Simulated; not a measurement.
# S14C, a composed functional: a self-consistent calculation at fixed positions

Program: an electronic-structure code (development build), plane waves with its own PAW datasets. The cell is a slab in vacuum. It was generated, and needn't be a real material.

## Input

Lengths are in Å, energies in eV and positions fractional. Keys for the starting density, mixing and convergence are left out.

```yaml
crystal:
  lattice:
    - [7.209734, 0.0, 0.0]
    - [-1.031458, -9.880588, 0.0]
    - [0.0, 0.0, 21.41272215]
  atoms:
    - { symbol: S, position: [0.308852, 0.58873, 0.42586521] }
    - { symbol: S, position: [0.024646, 0.24932, 0.40040175] }
    - { symbol: S, position: [0.696475, 0.910503, 0.42460797] }
    - { symbol: S, position: [0.688314, 0.902019, 0.57191362] }
    - { symbol: S, position: [0.017932, 0.259093, 0.60303973] }
    - { symbol: S, position: [0.319469, 0.599006, 0.57531382] }
    - { symbol: S, position: [0.223845, 0.777967, 0.39994115] }
    - { symbol: S, position: [0.25347, 0.789842, 0.58772182] }
    - { symbol: S, position: [0.868069, 0.977522, 0.49463754] }
    - { symbol: S, position: [0.784633, 0.711581, 0.5880948] }
    - { symbol: S, position: [0.167781, 0.520965, 0.49958611] }
    - { symbol: S, position: [0.773126, 0.71559, 0.39696027] }
    - { symbol: C, position: [0.516142, 0.250847, 0.5044036] }
    - { symbol: S, position: [0.378323, 0.110892, 0.49866636] }
    - { symbol: S, position: [0.641091, 0.386427, 0.5002198] }
kpoints:
  mp_grid: { grid: [3, 2, 1], shift: [0.0, 0.0, 0.0] }
magnetization:
  spin_polarized: false
scf:
  occupations: { method: fermi_dirac, width: 0.1479 }
  lower_state_search: "off"
hamiltonian:
  pseudopotentials: { kind: paw }
  xc: { exchange: { b88: 0.62, pbe: 0.38 }, correlation: lyp }
efield:
  axis: 3
  dipole_correction: true
  amplitude: -0.068
basis:
  ecutwfc: 420
```

## Result

- Free energy: -12916.6056 eV per cell, -861.1070 eV per atom (its zero depends on the PAW datasets)
- Energy extrapolated to zero smearing: -12915.8920 eV per cell
- Valence electrons: 88
- k-points at the start of the run: 4
- Spin: not polarised

Electrons near each atom are the smooth valence density's integral over a sphere (radii in Å: S 1.32, C 1.06). The spheres may overlap, only waves up to 11 Å⁻¹ are summed, and the values aren't ionic charges.

| Atom | Electrons |
|---|---|
| S 1 | 5.49 |
| S 2 | 4.77 |
| S 3 | 5.38 |
| S 4 | 5.24 |
| S 5 | 4.77 |
| S 6 | 5.46 |
| S 7 | 5.08 |
| S 8 | 5.20 |
| S 9 | 5.40 |
| S 10 | 5.09 |
| S 11 | 5.60 |
| S 12 | 5.04 |
| C 13 | 4.19 |
| S 14 | 5.50 |
| S 15 | 5.66 |

Long-wave Fourier components of the smooth valence density, as its integral over the cell times exp(-iG·r), in electrons:

| h k l | d, Å | Re | Im |
|---|---|---|---|
| 0 0 1 | 21.413 | -77.5 | -0.92 |
| 0 0 2 | 10.706 | 50.8 | 0.97 |
| 0 1 0 | 9.881 | -0.41 | 13.2 |
| 0 1 1 | 8.972 | 1.11 | -10.5 |
| 0 1 -1 | 8.972 | -0.55 | -9.78 |
| 0 1 2 | 7.261 | -0.62 | 2.90 |
| 0 1 -2 | 7.261 | 0.70 | 1.74 |
| 1 0 0 | 7.171 | 0.84 | -1.23 |
| 0 0 3 | 7.138 | -19.6 | 0.06 |
| 1 0 1 | 6.800 | 1.03 | 0.28 |
| 1 0 -1 | 6.800 | 0.67 | 1.69 |
| 1 -1 0 | 6.113 | 0.85 | 15.8 |
| 1 0 2 | 5.958 | -5.02 | 0.88 |
| 1 0 -2 | 5.958 | -4.60 | -1.58 |

This state isn't known to be the ground state.
